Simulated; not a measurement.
# SbBeNi, HSE06: a self-consistent calculation at fixed positions

Program: an electronic-structure code (development build), plane waves with its own PAW datasets. The cell is a known structure type with other elements put in, then strained and with its atoms displaced. It was generated, and needn't be a real material.

## Input

Lengths are in Å, energies in eV and positions fractional. Keys for the starting density, mixing and convergence are left out.

```yaml
crystal:
  lattice:
    - [0.050637, 2.800755, 2.72478]
    - [2.807041, -0.004042, 2.779459]
    - [2.756033, 2.804427, 0.046965]
  atoms:
    - { symbol: Sb, position: [0.986649, 0.988694, 0.014348] }
    - { symbol: Be, position: [0.510309, 0.506377, 0.495942] }
    - { symbol: Ni, position: [0.245073, 0.237203, 0.253641] }
kpoints:
  mp_grid: { grid: [3, 3, 3], shift: [0, 0, 0] }
magnetization:
  spin_polarized: false
scf:
  occupations: { method: fermi_dirac, width: 0.0375 }
hamiltonian:
  pseudopotentials: { kind: paw }
  xc: hse06
basis:
  ecutwfc: 420
```

## Result

The hybrid ran on the mesh above. Its free energy and density were then corrected to a 6×6×6 mesh, by adding the change that a PBE run showed between the two meshes.

- Free energy: -12419.7769 eV per cell, -4139.9256 eV per atom (its zero depends on the PAW datasets)
- Valence electrons: 35
- k-points at the start of the run: 14
- Spin: not polarised

Electrons near each atom are the smooth valence density's integral over a sphere (radii in Å: Sb 1.40, Be 1.31, Ni 1.38). The spheres may overlap, only waves up to 11 Å⁻¹ are summed, and the values aren't ionic charges.

| Atom | Electrons |
|---|---|
| Sb 1 | 13.45 |
| Be 2 | 1.89 |
| Ni 3 | 18.42 |

Long-wave Fourier components of the smooth valence density, as its integral over the cell times exp(-iG·r), in electrons:

| h k l | d, Å | Re | Im |
|---|---|---|---|
| 0 1 0 | 3.233 | 9.88 | -13.4 |
| 1 1 1 | 3.227 | 7.47 | 14.8 |
| 0 0 1 | 3.152 | 8.26 | -14.9 |
| 1 0 0 | 3.147 | 9.01 | -13.2 |
| 1 0 1 | 2.805 | -4.45 | -0.18 |
| 0 1 1 | 2.755 | -4.46 | -0.93 |
| 1 1 0 | 2.727 | -4.52 | -0.26 |
| 1 2 1 | 1.975 | 15.9 | 2.51 |
| 1 -1 0 | 1.965 | 16.0 | -0.45 |
| 1 1 2 | 1.965 | 16.1 | 0.52 |
| 0 1 -1 | 1.958 | 15.8 | 1.98 |
| 2 1 1 | 1.952 | 15.8 | 2.04 |
| 1 0 -1 | 1.903 | 15.4 | 1.49 |
| 1 -1 1 | 1.691 | 4.11 | -9.24 |

This state isn't known to be the ground state.
